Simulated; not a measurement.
# O8Li2Fe2P2, PBEsol: a self-consistent calculation at fixed positions

Program: an electronic-structure code (development build), plane waves with its own PAW datasets. The cell is strained, with displaced atoms. It was generated, and needn't be a real material.

## Input

Lengths are in Å, energies in eV and positions fractional. Keys for the starting density, mixing and convergence are left out.

```yaml
crystal:
  lattice:
    - [2.695312, 4.244967, 0.001798]
    - [2.68818, -4.240196, -0.208832]
    - [0.230849, -0.157103, -6.180644]
  atoms:
    - { symbol: O, position: [0.658849, 0.748842, 0.755109] }
    - { symbol: O, position: [0.301972, 0.239508, 0.231675] }
    - { symbol: O, position: [0.747687, 0.673502, 0.266948] }
    - { symbol: O, position: [0.234916, 0.297789, 0.754364] }
    - { symbol: Li, position: [0.668679, 0.289831, 0.749308] }
    - { symbol: Li, position: [0.324627, 0.6741, 0.24016] }
    - { symbol: Fe, position: [0.985093, 0.983832, 0.992775] }
    - { symbol: Fe, position: [0.025631, 0.020207, 0.501701] }
    - { symbol: P, position: [0.34276, 0.647646, 0.750456] }
    - { symbol: P, position: [0.652227, 0.343704, 0.234266] }
    - { symbol: O, position: [0.209007, 0.717309, 0.969487] }
    - { symbol: O, position: [0.720033, 0.256716, 0.477092] }
    - { symbol: O, position: [0.765969, 0.203295, 0.034535] }
    - { symbol: O, position: [0.274509, 0.763297, 0.541143] }
kpoints:
  mp_grid: { grid: [4, 4, 3], shift: [0.5, 0.0, 0.0] }
magnetization:
  spin_polarized: false
scf:
  occupations: { method: fermi_dirac }
  lower_state_search: "off"
hamiltonian:
  pseudopotentials: { kind: paw }
  xc: pbesol
basis:
  ecutwfc: 420
```

## Result

- Free energy: -15271.8497 eV per cell, -1090.8464 eV per atom (its zero depends on the PAW datasets)
- Energy extrapolated to zero smearing: -15271.6839 eV per cell
- Valence electrons: 96
- k-points at the start of the run: 24
- Spin: not polarised

Electrons near each atom are the smooth valence density's integral over a sphere (radii in Å: O 0.95, Li 1.40, Fe 1.40, P 1.39). The spheres may overlap, only waves up to 11 Å⁻¹ are summed, and the values aren't ionic charges.

| Atom | Electrons |
|---|---|
| O 1 | 5.96 |
| O 2 | 5.79 |
| O 3 | 5.84 |
| O 4 | 5.82 |
| Li 5 | 3.75 |
| Li 6 | 3.55 |
| Fe 7 | 15.78 |
| Fe 8 | 15.30 |
| P 9 | 9.86 |
| P 10 | 8.39 |
| O 11 | 5.79 |
| O 12 | 5.81 |
| O 13 | 5.76 |
| O 14 | 5.93 |

Long-wave Fourier components of the smooth valence density, as its integral over the cell times exp(-iG·r), in electrons:

| h k l | d, Å | Re | Im |
|---|---|---|---|
| 0 0 1 | 6.161 | 0.85 | 1.43 |
| 1 0 0 | 4.547 | 17.2 | -1.45 |
| 0 1 0 | 4.528 | 18.8 | -0.82 |
| 1 -1 0 | 4.239 | 19.9 | 1.14 |
| 0 1 1 | 3.818 | -4.39 | 3.27 |
| 1 0 1 | 3.725 | 8.11 | 2.29 |
| 1 0 -1 | 3.595 | -1.77 | 1.95 |
| 1 -1 -1 | 3.577 | 9.62 | 3.08 |
| 0 1 -1 | 3.500 | 4.57 | 0.98 |
| 1 -1 1 | 3.413 | -8.38 | 2.48 |
| 0 0 2 | 3.081 | 15.0 | -0.48 |
| 1 1 0 | 2.686 | 27.1 | -0.53 |
| 0 1 2 | 2.662 | 25.1 | -0.76 |
| 1 0 2 | 2.596 | 24.7 | 1.48 |

This state isn't known to be the ground state.
